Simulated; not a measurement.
# YB12, r2SCAN: a self-consistent calculation at fixed positions

Program: an electronic-structure code (development build), plane waves with its own PAW datasets. The cell matches entry 2310102 of the Crystallography Open Database, at 0.976 times its volume per atom.

## Input

Lengths are in Å, energies in eV and positions fractional. Keys for the starting density, mixing and convergence are left out.

```yaml
crystal:
  lattice:
    - [0.0, 3.71982462, 3.71982462]
    - [3.71982462, 0.0, 3.71982462]
    - [3.71982462, 3.71982462, 0.0]
  atoms:
    - { symbol: "Y", position: [0.0, 0.0, 0.0] }
    - { symbol: B, position: [0.8412, 0.5, 0.5] }
    - { symbol: B, position: [0.8412, 0.5, 0.1588] }
    - { symbol: B, position: [0.5, 0.8412, 0.1588] }
    - { symbol: B, position: [0.5, 0.8412, 0.5] }
    - { symbol: B, position: [0.1588, 0.5, 0.5] }
    - { symbol: B, position: [0.5, 0.1588, 0.5] }
    - { symbol: B, position: [0.5, 0.1588, 0.8412] }
    - { symbol: B, position: [0.1588, 0.5, 0.8412] }
    - { symbol: B, position: [0.1588, 0.8412, 0.5] }
    - { symbol: B, position: [0.5, 0.5, 0.8412] }
    - { symbol: B, position: [0.5, 0.5, 0.1588] }
    - { symbol: B, position: [0.8412, 0.1588, 0.5] }
kpoints:
  mp_grid: { grid: [4, 4, 4], shift: [0.0, 0.0, 0.0] }
magnetization:
  spin_polarized: false
scf:
  occupations: { method: fermi_dirac }
  lower_state_search: "off"
hamiltonian:
  pseudopotentials: { kind: paw }
  xc: r2scan
basis:
  ecutwfc: 500
```

## Result

- Free energy: -5741.5956 eV per cell, -441.6612 eV per atom (its zero depends on the PAW datasets)
- Energy extrapolated to zero smearing: -5741.5453 eV per cell
- Valence electrons: 47
- k-points at the start of the run: 8
- Spin: not polarised

Electrons near each atom are the smooth valence density's integral over a sphere (radii in Å: Y 1.40, B 1.15). The spheres may overlap, only waves up to 11 Å⁻¹ are summed, and the values aren't ionic charges.

| Atom | Electrons |
|---|---|
| Y 1 | 9.07 |
| B 2 | 3.49 |
| B 3 | 3.49 |
| B 4 | 3.49 |
| B 5 | 3.49 |
| B 6 | 3.49 |
| B 7 | 3.49 |
| B 8 | 3.49 |
| B 9 | 3.49 |
| B 10 | 3.49 |
| B 11 | 3.49 |
| B 12 | 3.49 |
| B 13 | 3.49 |

Long-wave Fourier components of the smooth valence density, as its integral over the cell times exp(-iG·r), in electrons:

| h k l | d, Å | Re | Im |
|---|---|---|---|
| 0 0 1 | 4.295 | 1.66 | 0.00 |
| 0 1 0 | 4.295 | 1.66 | 0.00 |
| 1 0 0 | 4.295 | 1.66 | 0.00 |
| 1 1 1 | 4.295 | 1.66 | 0.00 |
| 0 1 1 | 3.720 | 5.79 | 0.00 |
| 1 0 1 | 3.720 | 5.79 | 0.00 |
| 1 1 0 | 3.720 | 5.79 | 0.00 |
| 0 1 -1 | 2.630 | 0.82 | 0.00 |
| 1 0 -1 | 2.630 | 0.82 | 0.00 |
| 1 1 2 | 2.630 | 0.82 | 0.00 |
| 1 2 1 | 2.630 | 0.82 | 0.00 |
| 1 -1 0 | 2.630 | 0.82 | 0.00 |
| 2 1 1 | 2.630 | 0.82 | 0.00 |
| 1 1 -1 | 2.243 | 5.75 | 0.00 |

This state isn't known to be the ground state.
